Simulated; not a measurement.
# SmNa7Cl8, PBE: a self-consistent calculation at fixed positions

Program: an electronic-structure code (development build), plane waves with its own PAW datasets. The cell is a crystal's, with a point defect. It was generated, and needn't be a real material.

## Input

Lengths are in Å, energies in eV and positions fractional. Keys for the starting density, mixing and convergence are left out.

```yaml
crystal:
  lattice:
    - [0.0, 5.68755522, 5.68755522]
    - [5.68755522, 0.0, 5.68755522]
    - [5.68755522, 5.68755522, 0.0]
  atoms:
    - { symbol: Sm, position: [0.0, 0.0, 0.0], spin: 5.0 }
    - { symbol: Na, position: [0.0, 0.0, 0.5] }
    - { symbol: Na, position: [0.0, 0.5, 0.0] }
    - { symbol: Na, position: [0.0, 0.5, 0.5] }
    - { symbol: Na, position: [0.5, 0.0, 0.0] }
    - { symbol: Na, position: [0.5, 0.0, 0.5] }
    - { symbol: Na, position: [0.5, 0.5, 0.0] }
    - { symbol: Na, position: [0.5, 0.5, 0.5] }
    - { symbol: Cl, position: [0.25, 0.25, 0.25] }
    - { symbol: Cl, position: [0.25, 0.25, 0.75] }
    - { symbol: Cl, position: [0.25, 0.75, 0.25] }
    - { symbol: Cl, position: [0.25, 0.75, 0.75] }
    - { symbol: Cl, position: [0.75, 0.25, 0.25] }
    - { symbol: Cl, position: [0.75, 0.25, 0.75] }
    - { symbol: Cl, position: [0.75, 0.75, 0.25] }
    - { symbol: Cl, position: [0.75, 0.75, 0.75] }
kpoints:
  mp_grid: { grid: [3, 3, 3], shift: [0.0, 0.0, 0.0] }
magnetization:
  spin_polarized: true
scf:
  occupations: { method: gaussian, width: 0.0251 }
hamiltonian:
  pseudopotentials: { kind: paw }
  xc: pbe
basis:
  ecutwfc: 420
total_charge: 2
```

## Result

- Free energy: -27324.6577 eV per cell, -1707.7911 eV per atom (its zero depends on the PAW datasets)
- Energy extrapolated to zero smearing: -27324.6577 eV per cell
- Valence electrons: 133
- k-points at the start of the run: 14 (the crystal's symmetry wasn't imposed)
- Spin: collinear
- Total spin moment of the cell: about 5.0 μB

Electrons near each atom are the smooth valence density's integral over a sphere (radii in Å: Sm 1.40, Na 1.40, Cl 1.28). The spheres may overlap, only waves up to 11 Å⁻¹ are summed, and the values aren't ionic charges. The spin moments are the program's own, from other spheres that don't overlap.

| Atom | Electrons | Spin moment, μB |
|---|---|---|
| Sm 1 | 13.43 | 5.17 |
| Na 2 | 8.22 | 0.00 |
| Na 3 | 8.22 | 0.00 |
| Na 4 | 8.22 | 0.00 |
| Na 5 | 8.22 | 0.00 |
| Na 6 | 8.22 | 0.00 |
| Na 7 | 8.22 | 0.00 |
| Na 8 | 8.20 | 0.00 |
| Cl 9 | 6.20 | -0.01 |
| Cl 10 | 6.20 | -0.03 |
| Cl 11 | 6.20 | -0.04 |
| Cl 12 | 6.20 | -0.04 |
| Cl 13 | 6.20 | -0.04 |
| Cl 14 | 6.20 | -0.04 |
| Cl 15 | 6.20 | -0.03 |
| Cl 16 | 6.20 | -0.01 |

Long-wave Fourier components of the smooth valence density, as its integral over the cell times exp(-iG·r), in electrons:

| h k l | d, Å | Re | Im |
|---|---|---|---|
| 0 0 1 | 6.567 | 5.26 | 0.00 |
| 0 1 0 | 6.567 | 5.26 | 0.00 |
| 1 0 0 | 6.567 | 5.26 | 0.00 |
| 1 1 1 | 6.567 | 5.26 | 0.00 |
| 0 1 1 | 5.688 | 4.52 | 0.00 |
| 1 0 1 | 5.688 | 4.52 | 0.00 |
| 1 1 0 | 5.688 | 4.52 | 0.00 |
| 0 1 -1 | 4.022 | 3.50 | 0.00 |
| 1 0 -1 | 4.022 | 3.50 | 0.00 |
| 1 1 2 | 4.022 | 3.51 | 0.00 |
| 1 -1 0 | 4.022 | 3.51 | 0.00 |
| 1 2 1 | 4.022 | 3.50 | 0.00 |
| 2 1 1 | 4.022 | 3.50 | 0.00 |
| 0 1 2 | 3.430 | 2.66 | 0.00 |

This state isn't known to be the ground state. An open f shell has many self-consistent states, and a run often ends in a higher one.
